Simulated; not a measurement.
# ZnAgF3LaC2, r2SCAN: a self-consistent calculation at fixed positions

Program: an electronic-structure code (development build), plane waves with its own PAW datasets. The cell is a stack of two films. It was generated, and needn't be a real material.

## Input

Lengths are in Å, energies in eV and positions fractional. Keys for the starting density, mixing and convergence are left out.

```yaml
crystal:
  lattice:
    - [3.98247, 0.088653, 0.032183]
    - [-0.088653, -3.875517, -0.02227]
    - [0.064089, 0.044347, 7.800377]
  atoms:
    - { symbol: Zn, position: [0.639709, 0.939601, 0.10054] }
    - { symbol: Ag, position: [0.176581, 0.399899, 0.363999] }
    - { symbol: F, position: [0.129445, 0.930061, 0.121054] }
    - { symbol: F, position: [0.675762, 0.918498, 0.356715] }
    - { symbol: F, position: [0.674051, 0.431387, 0.115536] }
    - { symbol: La, position: [0.372256, 0.10995, 0.721411] }
    - { symbol: C, position: [0.893495, 0.591618, 0.78861] }
    - { symbol: C, position: [0.881237, 0.59935, 0.637241] }
kpoints:
  mp_grid: { grid: [5, 5, 3], shift: [0.5, 0.5, 0.0] }
magnetization:
  spin_polarized: false
scf:
  occupations: { method: methfessel_paxton, width: 0.1929 }
  lower_state_search: "off"
hamiltonian:
  pseudopotentials: { kind: paw }
  xc: r2scan
basis:
  ecutwfc: 500
```

## Result

- Free energy: -20126.0187 eV per cell, -2515.7523 eV per atom (its zero depends on the PAW datasets)
- Energy extrapolated to zero smearing: -20126.0217 eV per cell
- Valence electrons: 71
- k-points at the start of the run: 38
- Spin: not polarised

Electrons near each atom are the smooth valence density's integral over a sphere (radii in Å: Zn 1.40, Ag 1.40, F 0.96, La 1.40, C 1.06). The spheres may overlap, only waves up to 11 Å⁻¹ are summed, and the values aren't ionic charges.

| Atom | Electrons |
|---|---|
| Zn 1 | 11.72 |
| Ag 2 | 17.75 |
| F 3 | 6.74 |
| F 4 | 6.70 |
| F 5 | 6.75 |
| La 6 | 8.13 |
| C 7 | 4.45 |
| C 8 | 4.43 |

Long-wave Fourier components of the smooth valence density, as its integral over the cell times exp(-iG·r), in electrons:

| h k l | d, Å | Re | Im |
|---|---|---|---|
| 0 0 1 | 7.799 | -0.03 | -19.1 |
| 1 0 0 | 3.979 | -0.18 | 0.32 |
| 0 0 2 | 3.900 | -7.84 | -4.07 |
| 0 1 0 | 3.872 | 1.48 | -2.28 |
| 1 0 1 | 3.567 | -6.51 | 11.3 |
| 1 0 -1 | 3.522 | -6.11 | 11.1 |
| 0 1 -1 | 3.484 | 12.4 | 6.99 |
| 0 1 1 | 3.454 | 9.49 | 5.26 |
| 1 -1 0 | 2.840 | 0.21 | 6.83 |
| 1 0 2 | 2.808 | 11.4 | 10.4 |
| 1 0 -2 | 2.763 | -13.8 | -3.17 |
| 0 1 -2 | 2.763 | -5.68 | 14.2 |
| 0 1 2 | 2.733 | 8.59 | -10.2 |
| 1 1 0 | 2.715 | -20.3 | 6.23 |

This state isn't known to be the ground state.
